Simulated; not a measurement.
# Sr2Ge4Cd4, r2SCAN: a self-consistent calculation at fixed positions

Program: an electronic-structure code (development build), plane waves with its own PAW datasets. The cell is strained, with displaced atoms. It was generated, and needn't be a real material.

## Input

Lengths are in Å, energies in eV and positions fractional. Keys for the starting density, mixing and convergence are left out.

```yaml
crystal:
  lattice:
    - [-2.291132, 2.363304, 6.025272]
    - [4.595537, -0.032519, 0.017954]
    - [-0.065037, 9.472537, -0.033076]
  atoms:
    - { symbol: Sr, position: [0.071325, 0.039875, 0.969238] }
    - { symbol: Sr, position: [0.998036, 0.983316, 0.51569] }
    - { symbol: Ge, position: [0.791436, 0.398993, 0.295601] }
    - { symbol: Ge, position: [0.766213, 0.348837, 0.796694] }
    - { symbol: Ge, position: [0.174641, 0.598598, 0.192065] }
    - { symbol: Ge, position: [0.241805, 0.583972, 0.692589] }
    - { symbol: Cd, position: [0.472986, 0.275391, 0.637936] }
    - { symbol: Cd, position: [0.443933, 0.233052, 0.122218] }
    - { symbol: Cd, position: [0.536238, 0.816239, 0.850722] }
    - { symbol: Cd, position: [0.474516, 0.726853, 0.381342] }
kpoints:
  mp_grid: { grid: [3, 4, 2], shift: [0.5, 0.5, 0.5] }
magnetization:
  spin_polarized: false
scf:
  occupations: { method: fermi_dirac }
  lower_state_search: "off"
hamiltonian:
  pseudopotentials: { kind: paw }
  xc: r2scan
basis:
  ecutwfc: 500
```

## Result

- Free energy: -57396.2810 eV per cell, -5739.6281 eV per atom (its zero depends on the PAW datasets)
- Energy extrapolated to zero smearing: -57396.2150 eV per cell
- Valence electrons: 156
- k-points at the start of the run: 12
- Spin: not polarised

Electrons near each atom are the smooth valence density's integral over a sphere (radii in Å: Sr 1.40, Ge 1.40, Cd 1.40). The spheres may overlap, only waves up to 11 Å⁻¹ are summed, and the values aren't ionic charges.

| Atom | Electrons |
|---|---|
| Sr 1 | 8.00 |
| Sr 2 | 7.96 |
| Ge 3 | 12.87 |
| Ge 4 | 12.94 |
| Ge 5 | 12.96 |
| Ge 6 | 13.00 |
| Cd 7 | 18.84 |
| Cd 8 | 18.67 |
| Cd 9 | 18.84 |
| Cd 10 | 18.67 |

Long-wave Fourier components of the smooth valence density, as its integral over the cell times exp(-iG·r), in electrons:

| h k l | d, Å | Re | Im |
|---|---|---|---|
| 0 0 1 | 8.839 | -1.33 | 6.26 |
| 1 0 1 | 6.116 | -3.15 | -9.20 |
| 1 0 0 | 6.042 | -43.7 | -10.4 |
| 0 0 2 | 4.420 | -30.1 | -2.07 |
| 1 0 2 | 4.399 | -25.7 | -7.00 |
| 1 0 -1 | 4.318 | 7.34 | 7.30 |
| 0 1 0 | 4.306 | -19.3 | -5.88 |
| 1 -1 0 | 4.284 | -16.9 | 1.22 |
| 1 -1 1 | 4.090 | -10.2 | -2.17 |
| 0 1 1 | 4.056 | 12.3 | 0.46 |
| 0 1 -1 | 3.709 | 5.37 | -13.3 |
| 1 -1 -1 | 3.657 | 2.05 | -8.42 |
| 1 -1 2 | 3.321 | -4.87 | -12.6 |
| 0 1 2 | 3.275 | -6.37 | 10.6 |

This state isn't known to be the ground state.
